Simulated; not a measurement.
# Al2Fe4O8, r2SCAN: a self-consistent calculation at fixed positions

Program: an electronic-structure code (development build), plane waves with its own PAW datasets. The cell is a known structure type with other elements put in, at an estimated volume. It was generated, and needn't be a real material.

## Input

Lengths are in Å, energies in eV and positions fractional. Keys for the starting density, mixing and convergence are left out.

```yaml
crystal:
  lattice:
    - [0.0, 4.208819, 4.208819]
    - [4.208819, 0.0, 4.208819]
    - [4.208819, 4.208819, 0.0]
  atoms:
    - { symbol: Al, position: [0.0, 0.0, 0.0] }
    - { symbol: Al, position: [0.25, 0.25, 0.25] }
    - { symbol: Fe, position: [0.625, 0.625, 0.625] }
    - { symbol: Fe, position: [0.125, 0.625, 0.625] }
    - { symbol: Fe, position: [0.625, 0.625, 0.125] }
    - { symbol: Fe, position: [0.625, 0.125, 0.625] }
    - { symbol: O, position: [0.375, 0.375, 0.375] }
    - { symbol: O, position: [0.375, 0.875, 0.875] }
    - { symbol: O, position: [0.375, 0.375, 0.875] }
    - { symbol: O, position: [0.875, 0.375, 0.875] }
    - { symbol: O, position: [0.875, 0.375, 0.375] }
    - { symbol: O, position: [0.875, 0.875, 0.875] }
    - { symbol: O, position: [0.375, 0.875, 0.375] }
    - { symbol: O, position: [0.875, 0.875, 0.375] }
kpoints:
  mp_grid: { grid: [4, 4, 4], shift: [0.0, 0.0, 0.0] }
magnetization:
  spin_polarized: false
scf:
  occupations: { method: methfessel_paxton, width: 0.0198 }
  lower_state_search: "off"
hamiltonian:
  pseudopotentials: { kind: paw }
  xc: r2scan
basis:
  ecutwfc: 500
```

## Result

- Free energy: -23575.2915 eV per cell, -1683.9494 eV per atom (its zero depends on the PAW datasets)
- Energy extrapolated to zero smearing: -23575.2914 eV per cell
- Valence electrons: 118
- k-points at the start of the run: 8
- Spin: not polarised

Electrons near each atom are the smooth valence density's integral over a sphere (radii in Å: Al 1.40, Fe 1.40, O 0.95). The spheres may overlap, only waves up to 11 Å⁻¹ are summed, and the values aren't ionic charges.

| Atom | Electrons |
|---|---|
| Al 1 | 3.61 |
| Al 2 | 3.61 |
| Fe 3 | 15.62 |
| Fe 4 | 15.62 |
| Fe 5 | 15.62 |
| Fe 6 | 15.62 |
| O 7 | 5.73 |
| O 8 | 5.73 |
| O 9 | 5.73 |
| O 10 | 5.73 |
| O 11 | 5.73 |
| O 12 | 5.73 |
| O 13 | 5.73 |
| O 14 | 5.73 |

Long-wave Fourier components of the smooth valence density, as its integral over the cell times exp(-iG·r), in electrons:

| h k l | d, Å | Re | Im |
|---|---|---|---|
| 0 1 0 | 4.860 | -18.0 | 18.0 |
| 1 0 0 | 4.860 | -18.0 | 18.0 |
| 1 1 1 | 4.860 | -18.0 | -18.0 |
| 0 0 1 | 4.860 | -18.0 | 18.0 |
| 0 1 -1 | 2.976 | 0.70 | 0.00 |
| 1 0 -1 | 2.976 | 0.70 | 0.00 |
| 1 1 2 | 2.976 | 0.70 | 0.00 |
| 1 2 1 | 2.976 | 0.70 | 0.00 |
| 1 -1 0 | 2.976 | 0.70 | 0.00 |
| 2 1 1 | 2.976 | 0.70 | 0.00 |
| 1 2 0 | 2.538 | 14.7 | 14.7 |
| 1 2 2 | 2.538 | 14.7 | -14.7 |
| 1 -1 1 | 2.538 | 14.7 | -14.7 |
| 1 -1 -1 | 2.538 | 14.7 | 14.7 |

This state isn't known to be the ground state.
